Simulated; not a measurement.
# BeAg, a composed functional: a self-consistent calculation at fixed positions

Program: an electronic-structure code (development build), plane waves with its own PAW datasets. The cell is a known structure type with other elements put in, at an estimated volume. It was generated, and needn't be a real material.

## Input

Lengths are in Å, energies in eV and positions fractional. Keys for the starting density, mixing and convergence are left out.

```yaml
crystal:
  lattice:
    - [0.0, 2.465151, 2.465151]
    - [2.465151, 0.0, 2.465151]
    - [2.465151, 2.465151, 0.0]
  atoms:
    - { symbol: Be, position: [0.0, 0.0, 0.0] }
    - { symbol: Ag, position: [0.25, 0.25, 0.25] }
kpoints:
  mp_grid: { grid: [6, 6, 6], shift: [0.0, 0.0, 0.0] }
magnetization:
  spin_polarized: false
scf:
  occupations: { method: gaussian, width: 0.012 }
  lower_state_search: "off"
hamiltonian:
  pseudopotentials: { kind: paw }
  xc: { exchange: r2scan, correlation: pbe }
basis:
  ecutwfc: 500
```

## Result

- Free energy: -7694.3677 eV per cell, -3847.1838 eV per atom (its zero depends on the PAW datasets)
- Energy extrapolated to zero smearing: -7694.3675 eV per cell
- Valence electrons: 21
- k-points at the start of the run: 16
- Spin: not polarised

Electrons near each atom are the smooth valence density's integral over a sphere (radii in Å: Be 1.31, Ag 1.40). The spheres may overlap, only waves up to 11 Å⁻¹ are summed, and the values aren't ionic charges.

| Atom | Electrons |
|---|---|
| Be 1 | 2.53 |
| Ag 2 | 18.39 |

Long-wave Fourier components of the smooth valence density, as its integral over the cell times exp(-iG·r), in electrons:

| h k l | d, Å | Re | Im |
|---|---|---|---|
| 0 0 1 | 2.846 | 0.45 | -12.1 |
| 0 1 0 | 2.846 | 0.45 | -12.1 |
| 1 0 0 | 2.846 | 0.45 | -12.1 |
| 1 1 1 | 2.846 | 0.45 | 12.1 |
| 0 1 1 | 2.465 | -10.4 | 0.00 |
| 1 0 1 | 2.465 | -10.4 | 0.00 |
| 1 1 0 | 2.465 | -10.4 | 0.00 |
| 0 1 -1 | 1.743 | 6.72 | 0.00 |
| 1 0 -1 | 1.743 | 6.72 | 0.00 |
| 1 1 2 | 1.743 | 6.72 | 0.00 |
| 1 2 1 | 1.743 | 6.72 | 0.00 |
| 1 -1 0 | 1.743 | 6.72 | 0.00 |
| 2 1 1 | 1.743 | 6.72 | 0.00 |
| 0 1 2 | 1.486 | -0.10 | 4.90 |

This state isn't known to be the ground state.
